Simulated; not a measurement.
# F6MnRb2Na, a composed functional: a self-consistent calculation at fixed positions

Program: an electronic-structure code (development build), plane waves with its own PAW datasets. The cell is strained, with displaced atoms. It was generated, and needn't be a real material.

## Input

Lengths are in Å, energies in eV and positions fractional. Keys for the starting density, mixing and convergence are left out.

```yaml
crystal:
  lattice:
    - [0.046457, 5.839056, 0.024308]
    - [5.927773, 0.046457, -0.010638]
    - [2.994903, 2.924962, -4.317899]
  atoms:
    - { symbol: F, position: [0.221172, 0.223412, 0.576979] }
    - { symbol: F, position: [0.769552, 0.734103, 0.509961] }
    - { symbol: Mn, position: [0.010652, 0.007674, 0.986618] }
    - { symbol: Rb, position: [0.740847, 0.259704, 0.49331] }
    - { symbol: Rb, position: [0.236664, 0.756922, 0.511177] }
    - { symbol: F, position: [0.210711, 0.182624, 0.011812] }
    - { symbol: F, position: [0.246187, 0.798288, 0.986633] }
    - { symbol: F, position: [0.78365, 0.769418, 0.983995] }
    - { symbol: F, position: [0.76805, 0.19113, 0.040404] }
    - { symbol: Na, position: [0.503256, 0.464445, 0.031204] }
kpoints:
  mp_grid: { grid: [4, 4, 4], shift: [0.5, 0.5, 0.0] }
magnetization:
  spin_polarized: false
scf:
  occupations: { method: fermi_dirac, width: 0.0388 }
  lower_state_search: "off"
hamiltonian:
  pseudopotentials: { kind: paw }
  xc:
    exchange: { pbe: { weight: 1.0, kappa: 1.256, mu: 0.1155 } }
    correlation: { pbe: { weight: 1.0, beta: 0.035 } }
basis:
  ecutwfc: 420
```

## Result

- Free energy: -16597.6399 eV per cell, -1659.7640 eV per atom (its zero depends on the PAW datasets)
- Energy extrapolated to zero smearing: -16597.5724 eV per cell
- Valence electrons: 84
- k-points at the start of the run: 32
- Spin: not polarised

Electrons near each atom are the smooth valence density's integral over a sphere (radii in Å: F 0.96, Mn 1.40, Rb 1.40, Na 1.40). The spheres may overlap, only waves up to 11 Å⁻¹ are summed, and the values aren't ionic charges.

| Atom | Electrons |
|---|---|
| F 1 | 6.76 |
| F 2 | 6.67 |
| Mn 3 | 16.61 |
| Rb 4 | 7.47 |
| Rb 5 | 7.48 |
| F 6 | 6.80 |
| F 7 | 6.73 |
| F 8 | 6.70 |
| F 9 | 6.76 |
| Na 10 | 8.38 |

Long-wave Fourier components of the smooth valence density, as the integral over the cell of the density times exp(-iG·r), in electrons:

| h k l | d, Å | Re | Im |
|---|---|---|---|
| 0 1 1 | 4.898 | 11.0 | 0.23 |
| 0 1 0 | 4.881 | 13.1 | -1.38 |
| 1 0 0 | 4.858 | 10.8 | -0.45 |
| 1 0 1 | 4.821 | 11.1 | 1.33 |
| 0 0 1 | 4.325 | 20.6 | 2.22 |
| 1 1 1 | 4.193 | 21.4 | -5.04 |
| 1 -1 0 | 4.127 | 20.9 | -5.49 |
| 1 1 0 | 3.015 | 15.5 | -3.23 |
| 1 1 2 | 3.005 | 15.7 | -0.75 |
| 1 -1 -1 | 2.998 | 15.0 | -3.70 |
| 1 -1 1 | 2.973 | 15.9 | 3.00 |
| 0 2 1 | 2.964 | 16.7 | -2.38 |
| 2 0 1 | 2.919 | 14.8 | -2.05 |
| 0 1 2 | 2.596 | 1.31 | 3.84 |

This state isn't known to be the ground state. Spin polarisation was switched off, and a magnetic state may lie much lower.
